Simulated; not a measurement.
# Na2H2O4RhV, PBE +U: a self-consistent calculation at fixed positions

Program: an electronic-structure code (development build), plane waves with its own PAW datasets. The cell is a stack of two films. It was generated, and needn't be a real material.

## Input

Lengths are in Å, energies in eV and positions fractional. Keys for the starting density, mixing and convergence are left out.

```yaml
crystal:
  lattice:
    - [2.83628, 0.001791, -0.002791]
    - [-0.730756, -4.849418, 0.004461]
    - [-0.008282, -0.006564, 8.36586]
  atoms:
    - { symbol: Na, position: [0.261214, 0.758484, 0.200287] }
    - { symbol: Na, position: [0.769669, 0.8512, 0.522062] }
    - { symbol: H, position: [0.971748, 0.209583, 0.045286] }
    - { symbol: H, position: [0.513115, 0.296958, 0.365021] }
    - { symbol: O, position: [0.891458, 0.055705, 0.279363] }
    - { symbol: O, position: [0.42707, 0.15508, 0.596477] }
    - { symbol: O, position: [0.60868, 0.45058, 0.124011] }
    - { symbol: O, position: [0.110575, 0.533059, 0.443496] }
    - { symbol: Rh, position: [0.574846, 0.218218, 0.817569], spin: 0.12 }
    - { symbol: V, position: [0.063377, 0.723408, 0.816891], spin: 0.24 }
kpoints:
  mp_grid: { grid: [6, 4, 2], shift: [0.0, 0.5, 0.0] }
magnetization:
  spin_polarized: true
scf:
  occupations: { method: methfessel_paxton, width: 0.1117 }
hamiltonian:
  pseudopotentials: { kind: paw }
  xc: pbe
  hubbard:
    projectors: all-electron-ortho-atomic
    sites: [{ species: V, l: d, u_eff: 5.36 }]
basis:
  ecutwfc: 420
```

## Result

- Free energy: -14573.2610 eV per cell, -1457.3261 eV per atom (its zero depends on the PAW datasets)
- Energy extrapolated to zero smearing: -14573.2597 eV per cell
- Valence electrons: 74
- k-points at the start of the run: 24
- Spin: collinear
- Total spin moment of the cell: about 0.3 μB

Electrons near each atom are the smooth valence density's integral over a sphere (radii in Å: Na 1.40, H 0.66, O 0.95, Rh 1.40, V 1.40). The spheres may overlap, only waves up to 11 Å⁻¹ are summed, and the values aren't ionic charges. The spin moments are the program's own, from other spheres that don't overlap.

| Atom | Electrons | Spin moment, μB |
|---|---|---|
| Na 1 | 8.88 | 0.00 |
| Na 2 | 8.94 | 0.00 |
| H 3 | 0.41 | 0.03 |
| H 4 | 0.33 | 0.07 |
| O 5 | 5.36 | -0.74 |
| O 6 | 5.50 | -0.45 |
| O 7 | 5.34 | -0.37 |
| O 8 | 5.36 | -0.72 |
| Rh 9 | 16.30 | -0.44 |
| V 10 | 11.78 | 2.81 |

Eigenvalues of the Hubbard occupation matrices (spin up; spin down):

- V 10 3d: 0.06 0.42 0.96 0.98 0.99; 0.01 0.02 0.03 0.04 0.06

Long-wave Fourier components of the smooth valence density, as its integral over the cell times exp(-iG·r), in electrons:

| h k l | d, Å | Re | Im |
|---|---|---|---|
| 0 0 1 | 8.366 | -1.25 | 9.01 |
| 0 1 0 | 4.849 | 3.68 | 2.39 |
| 0 1 1 | 4.198 | 2.78 | -0.20 |
| 0 1 -1 | 4.192 | -14.0 | -6.81 |
| 0 0 2 | 4.183 | -12.7 | 6.44 |
| 0 1 2 | 3.170 | -0.79 | 1.41 |
| 0 1 -2 | 3.165 | -5.86 | 2.00 |
| 1 0 0 | 2.804 | -1.69 | 2.29 |
| 0 0 3 | 2.789 | -29.5 | 1.48 |
| 1 0 -1 | 2.660 | 0.10 | 2.33 |
| 1 0 1 | 2.658 | -7.32 | -6.98 |
| 1 -1 0 | 2.602 | -10.3 | -12.2 |
| 1 -1 -1 | 2.486 | -21.3 | -4.50 |
| 1 -1 1 | 2.483 | 8.84 | -13.5 |

This state isn't known to be the ground state.
